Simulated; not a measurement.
# Bi2Fe2O6, PBE: a self-consistent calculation at fixed positions

Program: an electronic-structure code (development build), plane waves with its own PAW datasets. The cell is disordered. It was generated, and needn't be a real material.

## Input

Lengths are in Å, energies in eV and positions fractional. Keys for the starting density, mixing and convergence are left out.

```yaml
crystal:
  lattice:
    - [4.92484, -0.240328, -0.151627]
    - [-0.007102, 4.593199, 0.67888]
    - [-0.907434, 0.496188, 5.810103]
  atoms:
    - { symbol: Bi, position: [0.68564, 0.120906, 0.324905] }
    - { symbol: Bi, position: [0.297043, 0.601225, 0.370212] }
    - { symbol: Fe, position: [0.776171, 0.705732, 0.052034], spin: 4.0 }
    - { symbol: Fe, position: [0.348816, 0.3519, 0.871957], spin: 4.0 }
    - { symbol: O, position: [0.910293, 0.277458, 0.965367] }
    - { symbol: O, position: [0.358093, 0.862305, 0.815131] }
    - { symbol: O, position: [0.700413, 0.650048, 0.665416] }
    - { symbol: O, position: [0.99894, 0.99187, 0.701309] }
    - { symbol: O, position: [0.941647, 0.398895, 0.598793] }
    - { symbol: O, position: [0.654652, 0.103327, 0.733642] }
kpoints:
  mp_grid: { grid: [4, 4, 3], shift: [0.0, 0.0, 0.0] }
magnetization:
  spin_polarized: true
  magnetic_field: 24.23
scf:
  occupations: { method: fermi_dirac, width: 0.0101 }
hamiltonian:
  pseudopotentials: { kind: paw }
  xc: pbe
basis:
  ecutwfc: 420
```

## Result

- Free energy: -37136.4756 eV per cell, -3713.6476 eV per atom (its zero depends on the PAW datasets)
- Energy extrapolated to zero smearing: -37136.4743 eV per cell
- Valence electrons: 98
- k-points at the start of the run: 26
- Spin: collinear
- Total spin moment of the cell: about 7.1 μB

Electrons near each atom are the smooth valence density's integral over a sphere (radii in Å: Bi 1.40, Fe 1.40, O 0.95). The spheres may overlap, only waves up to 11 Å⁻¹ are summed, and the values aren't ionic charges. The spin moments are the program's own, from other spheres that don't overlap.

| Atom | Electrons | Spin moment, μB |
|---|---|---|
| Bi 1 | 12.81 | -0.02 |
| Bi 2 | 12.79 | -0.01 |
| Fe 3 | 15.14 | 3.06 |
| Fe 4 | 15.04 | 3.25 |
| O 5 | 5.42 | 0.22 |
| O 6 | 5.41 | 0.08 |
| O 7 | 5.43 | 0.16 |
| O 8 | 5.38 | -0.05 |
| O 9 | 5.43 | 0.01 |
| O 10 | 5.42 | 0.18 |

Long-wave Fourier components of the smooth valence density, as its integral over the cell times exp(-iG·r), in electrons:

| h k l | d, Å | Re | Im |
|---|---|---|---|
| 0 0 1 | 5.652 | 7.73 | 10.9 |
| 1 0 0 | 4.845 | -6.66 | 12.1 |
| 0 1 0 | 4.521 | -8.09 | -1.75 |
| 1 0 -1 | 4.058 | -7.29 | 3.01 |
| 0 1 1 | 3.988 | 4.95 | 2.40 |
| 1 0 1 | 3.389 | 5.29 | 4.13 |
| 1 -1 0 | 3.325 | 4.39 | 11.0 |
| 1 -1 -1 | 3.311 | 13.7 | -19.5 |
| 1 1 0 | 3.286 | -3.26 | 11.5 |
| 0 1 -1 | 3.202 | -10.6 | -0.62 |
| 1 1 1 | 2.889 | -7.44 | -5.50 |
| 0 0 2 | 2.826 | -3.65 | 11.4 |
| 1 1 -1 | 2.794 | -20.4 | 2.10 |
| 0 1 2 | 2.678 | 0.78 | 2.73 |

This state isn't known to be the ground state.
